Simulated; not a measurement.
# Al2F6SrBeH3, r2SCAN: a self-consistent calculation at fixed positions

Program: an electronic-structure code (development build), plane waves with its own PAW datasets. The cell is a stack of two films. It was generated, and needn't be a real material.

## Input

Lengths are in Å, energies in eV and positions fractional. Keys for the starting density, mixing and convergence are left out.

```yaml
crystal:
  lattice:
    - [5.034315, -0.086904, -0.026767]
    - [-2.440832, -4.395116, -0.082982]
    - [-0.036594, 0.150004, 6.825572]
  atoms:
    - { symbol: Al, position: [0.171299, 0.178788, 0.524495] }
    - { symbol: F, position: [0.150241, 0.664669, 0.133961] }
    - { symbol: F, position: [0.687285, 0.730821, 0.065562] }
    - { symbol: F, position: [0.45483, 0.531738, 0.382468] }
    - { symbol: F, position: [0.934001, 0.060711, 0.345249] }
    - { symbol: F, position: [0.433927, 0.020144, 0.472352] }
    - { symbol: F, position: [0.617747, 0.235481, 0.092486] }
    - { symbol: Al, position: [0.523582, 0.872947, 0.223785] }
    - { symbol: Sr, position: [0.689756, 0.496163, 0.839699] }
    - { symbol: Be, position: [0.367306, 0.829568, 0.743842] }
    - { symbol: H, position: [0.185148, 0.481365, 0.864394] }
    - { symbol: H, position: [0.663173, 0.9496, 0.837866] }
    - { symbol: H, position: [0.157895, 0.993853, 0.865373] }
kpoints:
  mp_grid: { grid: [4, 4, 3], shift: [0.0, 0.0, 0.0] }
magnetization:
  spin_polarized: false
scf:
  occupations: { method: fermi_dirac, width: 0.0623 }
  lower_state_search: "off"
hamiltonian:
  pseudopotentials: { kind: paw }
  xc: r2scan
basis:
  ecutwfc: 500
```

## Result

- Free energy: -9642.6438 eV per cell, -741.7418 eV per atom (its zero depends on the PAW datasets)
- Energy extrapolated to zero smearing: -9642.6334 eV per cell
- Valence electrons: 63
- k-points at the start of the run: 26
- Spin: not polarised

Electrons near each atom are the smooth valence density's integral over a sphere (radii in Å: Al 1.40, F 0.96, Sr 1.40, Be 1.31, H 0.66). The spheres may overlap, only waves up to 11 Å⁻¹ are summed, and the values aren't ionic charges.

| Atom | Electrons |
|---|---|
| Al 1 | 3.57 |
| F 2 | 6.78 |
| F 3 | 6.94 |
| F 4 | 6.77 |
| F 5 | 6.87 |
| F 6 | 6.79 |
| F 7 | 6.80 |
| Al 8 | 3.98 |
| Sr 9 | 8.52 |
| Be 10 | 1.84 |
| H 11 | 0.59 |
| H 12 | 0.70 |
| H 13 | 0.58 |

Long-wave Fourier components of the smooth valence density, as its integral over the cell times exp(-iG·r), in electrons:

| h k l | d, Å | Re | Im |
|---|---|---|---|
| 0 0 1 | 6.821 | 5.61 | -13.6 |
| 1 0 0 | 4.442 | -12.8 | 6.92 |
| 0 1 0 | 4.433 | -1.62 | 4.23 |
| 1 -1 0 | 4.314 | 1.50 | -2.87 |
| 0 1 -1 | 3.793 | -11.6 | 9.63 |
| 1 0 -1 | 3.775 | 3.64 | 11.0 |
| 1 0 1 | 3.672 | -0.35 | 10.1 |
| 1 -1 1 | 3.667 | 3.41 | -6.14 |
| 0 1 1 | 3.646 | -7.91 | 2.41 |
| 1 -1 -1 | 3.625 | -10.4 | -6.02 |
| 0 0 2 | 3.410 | 5.57 | 4.29 |
| 0 1 -2 | 2.762 | -0.30 | -0.15 |
| 1 0 -2 | 2.745 | -8.51 | 1.95 |
| 1 -1 2 | 2.692 | -7.13 | 9.64 |

This state isn't known to be the ground state.
